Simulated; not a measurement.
# IrLa2In8, PBE with spin-orbit coupling: a self-consistent calculation at fixed positions

Program: an electronic-structure code (development build), plane waves with its own PAW datasets. The cell is strained, with displaced atoms. It was generated, and needn't be a real material.

## Input

Lengths are in Å, energies in eV and positions fractional. Keys for the starting density, mixing and convergence are left out.

```yaml
crystal:
  lattice:
    - [4.675443, -0.03194, 0.007503]
    - [-0.03194, 4.692889, 0.00439]
    - [0.01963, 0.011486, 12.190998]
  atoms:
    - { symbol: Ir, position: [0.010648, 0.978755, 0.485858] }
    - { symbol: La, position: [0.013836, 0.015407, 0.8168] }
    - { symbol: La, position: [0.99037, 0.982527, 0.191676] }
    - { symbol: In, position: [0.488486, 0.972904, 0.999006] }
    - { symbol: In, position: [0.02962, 0.47526, 0.00696] }
    - { symbol: In, position: [0.017944, 0.43188, 0.60838] }
    - { symbol: In, position: [0.493558, 0.974399, 0.633315] }
    - { symbol: In, position: [0.986201, 0.487399, 0.379489] }
    - { symbol: In, position: [0.477523, 0.017317, 0.370977] }
    - { symbol: In, position: [0.48917, 0.500808, 0.798647] }
    - { symbol: In, position: [0.497905, 0.532934, 0.195171] }
kpoints:
  mp_grid: { grid: [4, 4, 2], shift: [0.5, 0.0, 0.5] }
magnetization:
  noncollinear: true
  spin_orbit: true
scf:
  occupations: { method: fermi_dirac }
hamiltonian:
  pseudopotentials: { kind: paw_fr }
  xc: pbe
basis:
  ecutwfc: 420
```

## Result

- Free energy: -69279.8635 eV per cell, -6298.1694 eV per atom (its zero depends on the PAW datasets)
- Energy extrapolated to zero smearing: -69279.7917 eV per cell
- Valence electrons: 143
- k-points at the start of the run: 16
- Spin: spinor wavefunctions, with every site's spin moment under 0.01 μB

Electrons near each atom are the smooth valence density's integral over a sphere (radii in Å: Ir 1.40, La 1.40, In 1.40). The spheres may overlap, only waves up to 11 Å⁻¹ are summed, and the values aren't ionic charges.

| Atom | Electrons |
|---|---|
| Ir 1 | 16.02 |
| La 2 | 8.32 |
| La 3 | 8.34 |
| In 4 | 11.51 |
| In 5 | 11.50 |
| In 6 | 11.57 |
| In 7 | 11.50 |
| In 8 | 11.62 |
| In 9 | 11.59 |
| In 10 | 11.50 |
| In 11 | 11.53 |

Long-wave Fourier components of the smooth valence density, as its integral over the cell times exp(-iG·r), in electrons:

| h k l | d, Å | Re | Im |
|---|---|---|---|
| 0 0 1 | 12.191 | -11.3 | -2.47 |
| 0 0 2 | 6.096 | 8.57 | 2.02 |
| 0 1 0 | 4.693 | 8.15 | -0.28 |
| 1 0 0 | 4.675 | 7.16 | -6.60 |
| 0 1 1 | 4.382 | -10.1 | 2.54 |
| 0 1 -1 | 4.377 | -16.7 | 2.39 |
| 1 0 1 | 4.370 | -14.1 | -3.25 |
| 1 0 -1 | 4.360 | -17.7 | 2.22 |
| 0 0 3 | 4.064 | 4.82 | -3.78 |
| 0 1 2 | 3.722 | 15.5 | 2.26 |
| 1 0 2 | 3.715 | 21.8 | -0.02 |
| 0 1 -2 | 3.715 | 13.5 | -3.74 |
| 1 0 -2 | 3.704 | 21.7 | -4.91 |
| 1 -1 0 | 3.335 | -11.1 | 6.73 |

This state isn't known to be the ground state.
